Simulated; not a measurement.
# Pr2Se6Ce2, PBE: a self-consistent calculation at fixed positions

Program: an electronic-structure code (development build), plane waves with its own PAW datasets. The cell is a known structure type with other elements put in, at an estimated volume. It was generated, and needn't be a real material.

## Input

Lengths are in Å, energies in eV and positions fractional. Keys for the starting density, mixing and convergence are left out.

```yaml
crystal:
  lattice:
    - [4.09583238, 0.0, 0.0]
    - [2.04791669, -6.65756474, 0.0]
    - [0.0, 0.0, -10.06616758]
  atoms:
    - { symbol: Pr, position: [0.74829, 0.50342, 0.75] }
    - { symbol: Pr, position: [0.25171, 0.49658, 0.25] }
    - { symbol: Se, position: [0.35599, 0.28802, 0.93736] }
    - { symbol: Se, position: [0.64401, 0.71198, 0.43736] }
    - { symbol: Se, position: [0.64401, 0.71198, 0.06264] }
    - { symbol: Se, position: [0.35599, 0.28802, 0.56264] }
    - { symbol: Ce, position: [0.0, 0.0, 0.0] }
    - { symbol: Ce, position: [0.0, 0.0, 0.5] }
    - { symbol: Se, position: [0.08671, 0.82658, 0.75] }
    - { symbol: Se, position: [0.91329, 0.17342, 0.25] }
kpoints:
  mp_grid: { grid: [5, 3, 2], shift: [0.0, 0.0, 0.5] }
magnetization:
  spin_polarized: true
scf:
  occupations: { method: fermi_dirac }
hamiltonian:
  pseudopotentials: { kind: paw }
  xc: pbe
basis:
  ecutwfc: 420
```

## Result

- Free energy: -59853.2218 eV per cell, -5985.3222 eV per atom (its zero depends on the PAW datasets)
- Energy extrapolated to zero smearing: -59852.8918 eV per cell
- Valence electrons: 146
- k-points at the start of the run: 8
- Spin: collinear
- Total spin moment of the cell: about 5.9 μB

Electrons near each atom are the smooth valence density's integral over a sphere (radii in Å: Pr 1.40, Se 1.40, Ce 1.40). The spheres may overlap, only waves up to 11 Å⁻¹ are summed, and the values aren't ionic charges. The spin moments are the program's own, from other spheres that don't overlap.

| Atom | Electrons | Spin moment, μB |
|---|---|---|
| Pr 1 | 10.39 | 2.21 |
| Pr 2 | 10.39 | 2.21 |
| Se 3 | 15.10 | -0.04 |
| Se 4 | 15.10 | -0.04 |
| Se 5 | 15.10 | -0.04 |
| Se 6 | 15.10 | -0.04 |
| Ce 7 | 9.36 | 0.66 |
| Ce 8 | 9.36 | 0.66 |
| Se 9 | 15.20 | -0.04 |
| Se 10 | 15.20 | -0.04 |

Long-wave Fourier components of the smooth valence density, as its integral over the cell times exp(-iG·r), in electrons:

| h k l | d, Å | Re | Im |
|---|---|---|---|
| 0 1 0 | 6.658 | -2.29 | 0.00 |
| 0 1 1 | 5.553 | -4.44 | 0.00 |
| 0 1 -1 | 5.553 | 4.44 | 0.00 |
| 0 0 2 | 5.033 | 9.32 | 0.00 |
| 0 1 2 | 4.015 | 8.60 | 0.00 |
| 0 1 -2 | 4.015 | 8.60 | 0.00 |
| 1 0 0 | 3.915 | 3.20 | 0.00 |
| 1 1 0 | 3.915 | 3.20 | 0.00 |
| 1 0 1 | 3.649 | 13.3 | 0.00 |
| 1 0 -1 | 3.649 | -13.3 | 0.00 |
| 1 1 1 | 3.649 | -13.3 | 0.00 |
| 1 1 -1 | 3.649 | 13.3 | 0.00 |
| 0 2 0 | 3.329 | -31.1 | 0.00 |
| 0 2 1 | 3.160 | -26.0 | 0.00 |

This state isn't known to be the ground state. An open f shell has many self-consistent states, and a run often ends in a higher one.
